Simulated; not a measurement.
# Si2S2Hf2, a composed functional: a self-consistent calculation at fixed positions

Program: an electronic-structure code (development build), plane waves with its own PAW datasets. The cell is strained, with displaced atoms. It was generated, and needn't be a real material.

## Input

Lengths are in Å, energies in eV and positions fractional. Keys for the starting density, mixing and convergence are left out.

```yaml
crystal:
  lattice:
    - [3.553606, -0.022678, -0.020263]
    - [-0.022678, 3.568515, -0.000614]
    - [-0.046053, -0.001396, 8.176899]
  atoms:
    - { symbol: Si, position: [0.986139, 0.987361, 0.980323] }
    - { symbol: Si, position: [0.452161, 0.587805, 0.00473] }
    - { symbol: S, position: [0.995004, 0.502868, 0.595723] }
    - { symbol: S, position: [0.50082, 0.997212, 0.379022] }
    - { symbol: Hf, position: [0.038453, 0.465602, 0.26946] }
    - { symbol: Hf, position: [0.490046, 0.982832, 0.761441] }
kpoints:
  mp_grid: { grid: [5, 5, 3], shift: [0.5, 0.0, 0.0] }
magnetization:
  spin_polarized: false
scf:
  occupations: { method: fermi_dirac, width: 0.0124 }
  lower_state_search: "off"
hamiltonian:
  pseudopotentials: { kind: paw }
  xc: { exchange: r2scan, correlation: pbe }
basis:
  ecutwfc: 500
```

## Result

- Free energy: -34557.7301 eV per cell, -5759.6217 eV per atom (its zero depends on the PAW datasets)
- Energy extrapolated to zero smearing: -34557.7298 eV per cell
- Valence electrons: 72
- k-points at the start of the run: 38
- Spin: not polarised

Electrons near each atom are the smooth valence density's integral over a sphere (radii in Å: Si 1.40, S 1.32, Hf 1.40). The spheres may overlap, only waves up to 11 Å⁻¹ are summed, and the values aren't ionic charges.

| Atom | Electrons |
|---|---|
| Si 1 | 3.93 |
| Si 2 | 3.90 |
| S 3 | 5.41 |
| S 4 | 5.51 |
| Hf 5 | 23.92 |
| Hf 6 | 24.04 |

Long-wave Fourier components of the smooth valence density, as the integral over the cell of the density times exp(-iG·r), in electrons:

| h k l | d, Å | Re | Im |
|---|---|---|---|
| 0 0 1 | 8.177 | -2.77 | -0.20 |
| 0 0 2 | 4.088 | -34.4 | 8.54 |
| 0 1 0 | 3.568 | 0.61 | -0.90 |
| 1 0 0 | 3.553 | -0.48 | -6.08 |
| 1 0 -1 | 3.272 | -0.47 | 31.9 |
| 0 1 -1 | 3.271 | 9.92 | -30.9 |
| 0 1 1 | 3.270 | -1.88 | 33.7 |
| 1 0 1 | 3.245 | -7.03 | -31.6 |
| 0 0 3 | 2.725 | 5.55 | 0.12 |
| 1 0 -2 | 2.697 | 0.33 | 7.19 |
| 0 1 -2 | 2.689 | -1.69 | -0.86 |
| 0 1 2 | 2.688 | -0.61 | 5.16 |
| 1 0 2 | 2.667 | 2.49 | 2.04 |
| 1 -1 0 | 2.534 | -31.8 | 7.94 |

This state isn't known to be the ground state.
